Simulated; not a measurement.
# Ni5Eu, revPBE +U: a self-consistent calculation at fixed positions

Program: an electronic-structure code (development build), plane waves with its own PAW datasets. The cell is a slab in vacuum. It was generated, and needn't be a real material.

## Input

Lengths are in Å, energies in eV and positions fractional. Keys for the starting density, mixing and convergence are left out.

```yaml
crystal:
  lattice:
    - [3.914201, 0.0, 0.0]
    - [-0.052679, -4.849881, 0.0]
    - [0.0, 0.0, 16.665649]
  atoms:
    - { symbol: Ni, position: [0.018976, 0.621132, 0.136002], spin: 2.0 }
    - { symbol: Ni, position: [0.974524, 0.129272, 0.225266], spin: -2.0 }
    - { symbol: Eu, position: [0.01299, 0.212904, 0.034376], spin: -7.0 }
    - { symbol: Ni, position: [0.480139, 0.869474, 0.173662], spin: -2.0 }
    - { symbol: Ni, position: [0.54091, 0.388087, 0.164874], spin: -2.0 }
    - { symbol: Ni, position: [0.461177, 0.591325, 0.04358], spin: 2.0 }
kpoints:
  mp_grid: { grid: [5, 4, 1], shift: [0.0, 0.0, 0.0] }
magnetization:
  spin_polarized: true
scf:
  occupations: { method: fermi_dirac, width: 0.1358 }
hamiltonian:
  pseudopotentials: { kind: paw }
  xc: revpbe
  hubbard:
    projectors: all-electron-ortho-atomic
    sites:
      - { species: Eu, l: f, u_eff: 6.63 }
      - { species: Ni, l: d, u_eff: 1.49 }
basis:
  ecutwfc: 420
```

## Result

- Free energy: -37983.2801 eV per cell, -6330.5467 eV per atom (its zero depends on the PAW datasets)
- Energy extrapolated to zero smearing: -37983.0627 eV per cell
- Valence electrons: 107
- k-points at the start of the run: 11
- Spin: collinear
- Total spin moment of the cell: about -3.9 μB

Electrons near each atom are the smooth valence density's integral over a sphere (radii in Å: Ni 1.38, Eu 1.40). The spheres may overlap, only waves up to 11 Å⁻¹ are summed, and the values aren't ionic charges. The spin moments are the program's own, from other spheres that don't overlap.

| Atom | Electrons | Spin moment, μB |
|---|---|---|
| Ni 1 | 17.88 | 0.61 |
| Ni 2 | 17.26 | 0.93 |
| Eu 3 | 15.03 | -6.79 |
| Ni 4 | 17.67 | 0.74 |
| Ni 5 | 17.87 | 0.72 |
| Ni 6 | 17.68 | 0.48 |

Long-wave Fourier components of the smooth valence density, as its integral over the cell times exp(-iG·r), in electrons:

| h k l | d, Å | Re | Im |
|---|---|---|---|
| 0 0 1 | 16.666 | 65.1 | -70.6 |
| 0 0 2 | 8.333 | -8.19 | -67.3 |
| 0 0 3 | 5.555 | -31.6 | -13.4 |
| 0 1 0 | 4.850 | -12.5 | -3.29 |
| 0 1 1 | 4.657 | -19.0 | 3.19 |
| 0 1 -1 | 4.657 | -15.0 | -0.24 |
| 0 1 2 | 4.192 | -10.7 | 18.7 |
| 0 1 -2 | 4.192 | -24.3 | -11.3 |
| 0 0 4 | 4.166 | -0.90 | 17.4 |
| 1 0 0 | 3.914 | -2.62 | -2.07 |
| 1 0 1 | 3.810 | -3.37 | -2.87 |
| 1 0 -1 | 3.810 | -6.28 | -5.45 |
| 0 1 3 | 3.654 | 11.6 | 15.9 |
| 0 1 -3 | 3.654 | -13.3 | -32.3 |

This state isn't known to be the ground state.
